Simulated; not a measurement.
# LiCs2F6Ga, r2SCAN: a self-consistent calculation at fixed positions

Program: an electronic-structure code (development build), plane waves with its own PAW datasets. The cell is disordered. It was generated, and needn't be a real material.

## Input

Lengths are in Å, energies in eV and positions fractional. Keys for the starting density, mixing and convergence are left out.

```yaml
crystal:
  lattice:
    - [5.331052, 0.187625, 0.801629]
    - [1.598235, 6.298622, 0.076418]
    - [0.561793, -0.599967, 5.354027]
  atoms:
    - { symbol: Li, position: [0.731262, 0.191993, 0.829438] }
    - { symbol: Cs, position: [0.796753, 0.541477, 0.23521] }
    - { symbol: Cs, position: [0.337074, 0.135525, 0.485561] }
    - { symbol: F, position: [0.555759, 0.491291, 0.732362] }
    - { symbol: F, position: [0.248283, 0.497, 0.844037] }
    - { symbol: F, position: [0.931452, 0.920461, 0.440341] }
    - { symbol: F, position: [0.879668, 0.486066, 0.711614] }
    - { symbol: F, position: [0.84099, 0.858612, 0.785409] }
    - { symbol: F, position: [0.230176, 0.839557, 0.845799] }
    - { symbol: Ga, position: [0.185286, 0.656168, 0.543457] }
kpoints:
  mp_grid: { grid: [4, 3, 4], shift: [0.5, 0.5, 0.5] }
magnetization:
  spin_polarized: false
scf:
  occupations: { method: cold, width: 0.0341 }
  lower_state_search: "off"
hamiltonian:
  pseudopotentials: { kind: paw }
  xc: r2scan
basis:
  ecutwfc: 500
```

## Result

- Free energy: -20223.1307 eV per cell, -2022.3131 eV per atom (its zero depends on the PAW datasets)
- Energy extrapolated to zero smearing: -20223.1307 eV per cell
- Valence electrons: 76
- k-points at the start of the run: 24
- Spin: not polarised

Electrons near each atom are the smooth valence density's integral over a sphere (radii in Å: Li 1.40, Cs 1.40, F 0.96, Ga 1.40). The spheres may overlap, only waves up to 11 Å⁻¹ are summed, and the values aren't ionic charges.

| Atom | Electrons |
|---|---|
| Li 1 | 2.59 |
| Cs 2 | 6.74 |
| Cs 3 | 6.73 |
| F 4 | 6.67 |
| F 5 | 6.73 |
| F 6 | 6.73 |
| F 7 | 6.70 |
| F 8 | 6.77 |
| F 9 | 6.71 |
| Ga 10 | 12.14 |

Long-wave Fourier components of the smooth valence density, as the integral over the cell of the density times exp(-iG·r), in electrons:

| h k l | d, Å | Re | Im |
|---|---|---|---|
| 0 1 0 | 6.172 | -13.7 | 17.4 |
| 0 0 1 | 5.192 | -14.6 | 26.1 |
| 1 0 0 | 4.979 | 11.9 | -5.39 |
| 1 1 0 | 4.628 | 8.88 | 12.8 |
| 0 1 -1 | 4.301 | 5.43 | 5.13 |
| 1 0 1 | 4.225 | -1.03 | 5.56 |
| 1 1 1 | 3.736 | -8.07 | 0.99 |
| 0 1 1 | 3.711 | -7.48 | -12.9 |
| 1 -1 0 | 3.400 | -2.21 | -8.42 |
| 1 -1 1 | 3.281 | -0.65 | 0.74 |
| 1 1 -1 | 3.229 | 4.86 | -14.5 |
| 1 0 -1 | 3.181 | -9.08 | 3.18 |
| 0 2 0 | 3.086 | 13.7 | 3.00 |
| 1 2 0 | 3.078 | -9.32 | 13.7 |

This state isn't known to be the ground state.
